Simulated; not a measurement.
# Yb8Pt4, PBEsol: a self-consistent calculation at fixed positions

Program: an electronic-structure code (development build), plane waves with its own PAW datasets. The cell is a known structure type with other elements put in, then strained and with its atoms displaced. It was generated, and needn't be a real material.

## Input

Lengths are in Å, energies in eV and positions fractional. Keys for the starting density, mixing and convergence are left out.

```yaml
crystal:
  lattice:
    - [6.790956, 0.050411, -0.039851]
    - [0.034344, 4.584585, -0.024528]
    - [-0.049608, -0.044818, 8.468244]
  atoms:
    - { symbol: Yb, position: [0.991717, 0.26148, 0.675459] }
    - { symbol: Yb, position: [0.510315, 0.751212, 0.178765] }
    - { symbol: Yb, position: [0.481741, 0.237725, 0.827303] }
    - { symbol: Yb, position: [0.017432, 0.741279, 0.325849] }
    - { symbol: Yb, position: [0.850597, 0.255012, 0.074544] }
    - { symbol: Yb, position: [0.647193, 0.751718, 0.579946] }
    - { symbol: Yb, position: [0.350292, 0.252474, 0.425164] }
    - { symbol: Yb, position: [0.148889, 0.75192, 0.928703] }
    - { symbol: Pt, position: [0.257221, 0.255953, 0.109571] }
    - { symbol: Pt, position: [0.235875, 0.743905, 0.600426] }
    - { symbol: Pt, position: [0.755854, 0.251186, 0.392495] }
    - { symbol: Pt, position: [0.749193, 0.754548, 0.889985] }
kpoints:
  mp_grid: { grid: [3, 4, 2], shift: [0.5, 0.0, 0.5] }
magnetization:
  spin_polarized: false
scf:
  occupations: { method: fermi_dirac }
  lower_state_search: "off"
hamiltonian:
  pseudopotentials: { kind: paw }
  xc: pbesol
basis:
  ecutwfc: 420
```

## Result

- Free energy: -158957.2957 eV per cell, -13246.4413 eV per atom (its zero depends on the PAW datasets)
- Energy extrapolated to zero smearing: -158956.9142 eV per cell
- Valence electrons: 264
- k-points at the start of the run: 12
- Spin: not polarised

Electrons near each atom are the smooth valence density's integral over a sphere (radii in Å: Yb 1.40, Pt 1.40). The spheres may overlap, only waves up to 11 Å⁻¹ are summed, and the values aren't ionic charges.

| Atom | Electrons |
|---|---|
| Yb 1 | 22.16 |
| Yb 2 | 22.15 |
| Yb 3 | 22.15 |
| Yb 4 | 22.17 |
| Yb 5 | 22.29 |
| Yb 6 | 22.28 |
| Yb 7 | 22.32 |
| Yb 8 | 22.30 |
| Pt 9 | 17.14 |
| Pt 10 | 17.14 |
| Pt 11 | 17.11 |
| Pt 12 | 17.13 |

Long-wave Fourier components of the smooth valence density, as the integral over the cell of the density times exp(-iG·r), in electrons:

| h k l | d, Å | Re | Im |
|---|---|---|---|
| 0 0 1 | 8.467 | -0.42 | -0.64 |
| 1 0 0 | 6.790 | 1.10 | -2.44 |
| 1 0 -1 | 5.327 | 5.77 | -0.07 |
| 1 0 1 | 5.268 | 3.02 | 1.46 |
| 0 1 0 | 4.584 | -2.12 | 0.08 |
| 0 0 2 | 4.234 | 12.3 | 0.23 |
| 0 1 -1 | 4.049 | 2.69 | -2.49 |
| 0 1 1 | 4.014 | 1.39 | 1.11 |
| 1 1 0 | 3.826 | -4.39 | 1.74 |
| 1 -1 0 | 3.773 | -3.81 | 0.08 |
| 1 0 -2 | 3.611 | -1.46 | -1.04 |
| 1 0 2 | 3.574 | 4.64 | -1.85 |
| 1 1 -1 | 3.506 | 10.0 | 3.93 |
| 1 1 1 | 3.466 | 9.85 | -4.28 |

This state isn't known to be the ground state.
